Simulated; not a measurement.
# Nd2Si4Co2, r2SCAN: a self-consistent calculation at fixed positions

Program: an electronic-structure code (development build), plane waves with its own PAW datasets. The cell is a known structure type with other elements put in, at an estimated volume. It was generated, and needn't be a real material.

## Input

Lengths are in Å, energies in eV and positions fractional. Keys for the starting density, mixing and convergence are left out.

```yaml
crystal:
  lattice:
    - [3.956454, 0.0, 0.0]
    - [1.978227, -8.075915, 0.0]
    - [0.0, 0.0, -3.918217]
  atoms:
    - { symbol: Nd, position: [0.108, 0.784, 0.75], spin: 3.0 }
    - { symbol: Nd, position: [0.892, 0.216, 0.25], spin: -3.0 }
    - { symbol: Si, position: [0.2534, 0.4932, 0.25], spin: 0.0 }
    - { symbol: Si, position: [0.7466, 0.5068, 0.75], spin: 0.0 }
    - { symbol: Si, position: [0.4581, 0.0838, 0.75], spin: 0.0 }
    - { symbol: Si, position: [0.5419, 0.9162, 0.25], spin: 0.0 }
    - { symbol: Co, position: [0.6801, 0.6398, 0.25], spin: 3.0 }
    - { symbol: Co, position: [0.3199, 0.3602, 0.75], spin: -3.0 }
kpoints:
  mp_grid: { grid: [5, 3, 5], shift: [0.5, 0.5, 0.5] }
magnetization:
  spin_polarized: true
scf:
  occupations: { method: fermi_dirac }
hamiltonian:
  pseudopotentials: { kind: paw }
  xc: r2scan
basis:
  ecutwfc: 500
```

## Result

- Free energy: -27515.1607 eV per cell, -3439.3951 eV per atom (its zero depends on the PAW datasets)
- Energy extrapolated to zero smearing: -27515.0948 eV per cell
- Valence electrons: 78
- k-points at the start of the run: 38 (the crystal's symmetry wasn't imposed)
- Spin: collinear
- Total spin moment of the cell: about 0.0 μB

Electrons near each atom are the smooth valence density's integral over a sphere (radii in Å: Nd 1.40, Si 1.40, Co 1.39). The spheres may overlap, only waves up to 11 Å⁻¹ are summed, and the values aren't ionic charges. The spin moments are the program's own, from other spheres that don't overlap.

| Atom | Electrons | Spin moment, μB |
|---|---|---|
| Nd 1 | 11.66 | 3.03 |
| Nd 2 | 11.66 | -3.03 |
| Si 3 | 3.95 | 0.00 |
| Si 4 | 3.95 | 0.00 |
| Si 5 | 3.73 | 0.01 |
| Si 6 | 3.73 | -0.01 |
| Co 7 | 17.50 | -0.05 |
| Co 8 | 17.50 | 0.05 |

Long-wave Fourier components of the smooth valence density, as its integral over the cell times exp(-iG·r), in electrons:

| h k l | d, Å | Re | Im |
|---|---|---|---|
| 0 1 0 | 8.076 | -16.4 | 0.00 |
| 0 2 0 | 4.038 | -15.6 | 0.00 |
| 1 0 0 | 3.843 | -2.41 | 0.00 |
| 1 1 0 | 3.843 | -2.41 | 0.00 |
| 0 1 1 | 3.525 | 7.25 | 0.00 |
| 0 1 -1 | 3.525 | -7.24 | 0.00 |
| 1 2 0 | 3.188 | 17.4 | 0.00 |
| 1 -1 0 | 3.188 | 17.4 | 0.00 |
| 0 2 1 | 2.812 | -27.2 | 0.00 |
| 0 2 -1 | 2.812 | 27.3 | 0.00 |
| 1 0 1 | 2.744 | 27.8 | 0.00 |
| 1 0 -1 | 2.744 | -27.8 | 0.00 |
| 1 1 1 | 2.744 | -27.8 | 0.00 |
| 1 1 -1 | 2.744 | 27.8 | 0.00 |

This state isn't known to be the ground state. An open f shell has many self-consistent states, and a run often ends in a higher one.
